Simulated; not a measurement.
# Ni2Tm4As4, PBE: a self-consistent calculation at fixed positions

Program: an electronic-structure code (development build), plane waves with its own PAW datasets. The cell is disordered. It was generated, and needn't be a real material.

## Input

Lengths are in Å, energies in eV and positions fractional. Keys for the starting density, mixing and convergence are left out.

```yaml
crystal:
  lattice:
    - [6.964466, -1.552151, 0.453116]
    - [-1.062655, 5.78033, 0.860973]
    - [0.262696, 0.770726, 5.884317]
  atoms:
    - { symbol: Ni, position: [0.062399, 0.448728, 0.376333] }
    - { symbol: Ni, position: [0.058317, 0.766248, 0.588165] }
    - { symbol: Tm, position: [0.149286, 0.916165, 0.00998] }
    - { symbol: Tm, position: [0.740872, 0.379678, 0.108206] }
    - { symbol: Tm, position: [0.359153, 0.520138, 0.979267] }
    - { symbol: Tm, position: [0.60929, 0.127707, 0.684244] }
    - { symbol: As, position: [0.281571, 0.226257, 0.50148] }
    - { symbol: As, position: [0.004347, 0.285796, 0.80316] }
    - { symbol: As, position: [0.900562, 0.017612, 0.337827] }
    - { symbol: As, position: [0.398073, 0.865189, 0.360269] }
kpoints:
  mp_grid: { grid: [3, 4, 3], shift: [0.5, 0.0, 0.0] }
magnetization:
  spin_polarized: false
scf:
  occupations: { method: gaussian, width: 0.0113 }
  lower_state_search: "off"
hamiltonian:
  pseudopotentials: { kind: paw }
  xc: pbe
basis:
  ecutwfc: 420
```

## Result

- Free energy: -82751.9162 eV per cell, -8275.1916 eV per atom (its zero depends on the PAW datasets)
- Energy extrapolated to zero smearing: -82751.9136 eV per cell
- Valence electrons: 188
- k-points at the start of the run: 19
- Spin: not polarised

Electrons near each atom are the smooth valence density's integral over a sphere (radii in Å: Ni 1.38, Tm 1.40, As 1.40). The spheres may overlap, only waves up to 11 Å⁻¹ are summed, and the values aren't ionic charges.

| Atom | Electrons |
|---|---|
| Ni 1 | 17.80 |
| Ni 2 | 17.62 |
| Tm 3 | 21.05 |
| Tm 4 | 21.00 |
| Tm 5 | 20.97 |
| Tm 6 | 20.99 |
| As 7 | 14.12 |
| As 8 | 14.24 |
| As 9 | 14.03 |
| As 10 | 14.02 |

Long-wave Fourier components of the smooth valence density, as its integral over the cell times exp(-iG·r), in electrons:

| h k l | d, Å | Re | Im |
|---|---|---|---|
| 1 0 0 | 6.494 | 24.3 | -25.3 |
| 0 0 1 | 5.620 | -2.30 | -4.54 |
| 1 -1 0 | 5.266 | -30.0 | -5.78 |
| 0 1 0 | 5.223 | 3.58 | -21.5 |
| 1 0 1 | 4.737 | -9.50 | -4.78 |
| 0 1 1 | 4.620 | -13.1 | 9.74 |
| 1 -1 -1 | 4.187 | 9.69 | -2.60 |
| 1 0 -1 | 3.888 | -12.0 | 8.29 |
| 1 -1 1 | 3.572 | 14.3 | -7.24 |
| 2 -1 0 | 3.473 | 10.4 | -28.9 |
| 1 1 1 | 3.449 | 23.7 | -27.5 |
| 1 1 0 | 3.436 | 25.8 | 8.61 |
| 0 1 -1 | 3.337 | -28.8 | -8.73 |
| 2 0 0 | 3.247 | 6.33 | -13.2 |

This state isn't known to be the ground state.
